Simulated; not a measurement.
# Ru4Th2, PBE: a self-consistent calculation at fixed positions

Program: an electronic-structure code (development build), plane waves with its own PAW datasets. The cell is strained, with displaced atoms. It was generated, and needn't be a real material.

## Input

Lengths are in Å, energies in eV and positions fractional. Keys for the starting density, mixing and convergence are left out.

```yaml
crystal:
  lattice:
    - [0.010304, 3.582543, 3.737304]
    - [3.932112, -0.075677, 3.823285]
    - [3.892734, 3.629146, -0.036299]
  atoms:
    - { symbol: Ru, position: [0.629907, 0.635154, 0.616] }
    - { symbol: Ru, position: [0.116591, 0.641513, 0.612265] }
    - { symbol: Ru, position: [0.605763, 0.640695, 0.107815] }
    - { symbol: Ru, position: [0.622627, 0.134075, 0.619845] }
    - { symbol: Th, position: [0.998303, 0.991118, 0.02308] }
    - { symbol: Th, position: [0.264347, 0.243942, 0.249182] }
kpoints:
  mp_grid: { grid: [4, 4, 4], shift: [0.0, 0.0, 0.5] }
magnetization:
  spin_polarized: false
scf:
  occupations: { method: fermi_dirac }
  lower_state_search: "off"
hamiltonian:
  pseudopotentials: { kind: paw }
  xc: pbe
basis:
  ecutwfc: 420
```

## Result

- Free energy: -49983.6440 eV per cell, -8330.6073 eV per atom (its zero depends on the PAW datasets)
- Energy extrapolated to zero smearing: -49983.5329 eV per cell
- Valence electrons: 88
- k-points at the start of the run: 32
- Spin: not polarised

Electrons near each atom are the smooth valence density's integral over a sphere (radii in Å: Ru 1.40, Th 1.40). The spheres may overlap, only waves up to 11 Å⁻¹ are summed, and the values aren't ionic charges.

| Atom | Electrons |
|---|---|
| Ru 1 | 15.39 |
| Ru 2 | 15.39 |
| Ru 3 | 15.39 |
| Ru 4 | 15.36 |
| Th 5 | 8.81 |
| Th 6 | 8.78 |

Long-wave Fourier components of the smooth valence density, as its integral over the cell times exp(-iG·r), in electrons:

| h k l | d, Å | Re | Im |
|---|---|---|---|
| 0 1 0 | 4.441 | -8.59 | 13.0 |
| 0 0 1 | 4.382 | -11.4 | 9.26 |
| 1 1 1 | 4.320 | -8.78 | -12.9 |
| 1 0 0 | 4.306 | -11.8 | 10.4 |
| 0 1 1 | 3.907 | -0.20 | -0.78 |
| 1 1 0 | 3.797 | 0.25 | 0.73 |
| 1 0 1 | 3.642 | -3.26 | -0.66 |
| 1 2 1 | 2.740 | 6.18 | 1.03 |
| 1 0 -1 | 2.706 | 5.85 | -0.62 |
| 1 -1 0 | 2.674 | 5.62 | -0.34 |
| 0 1 -1 | 2.672 | 5.66 | 0.65 |
| 1 1 2 | 2.654 | 5.74 | -1.84 |
| 2 1 1 | 2.586 | 4.94 | 1.44 |
| 0 2 1 | 2.355 | 13.3 | 11.4 |

This state isn't known to be the ground state.
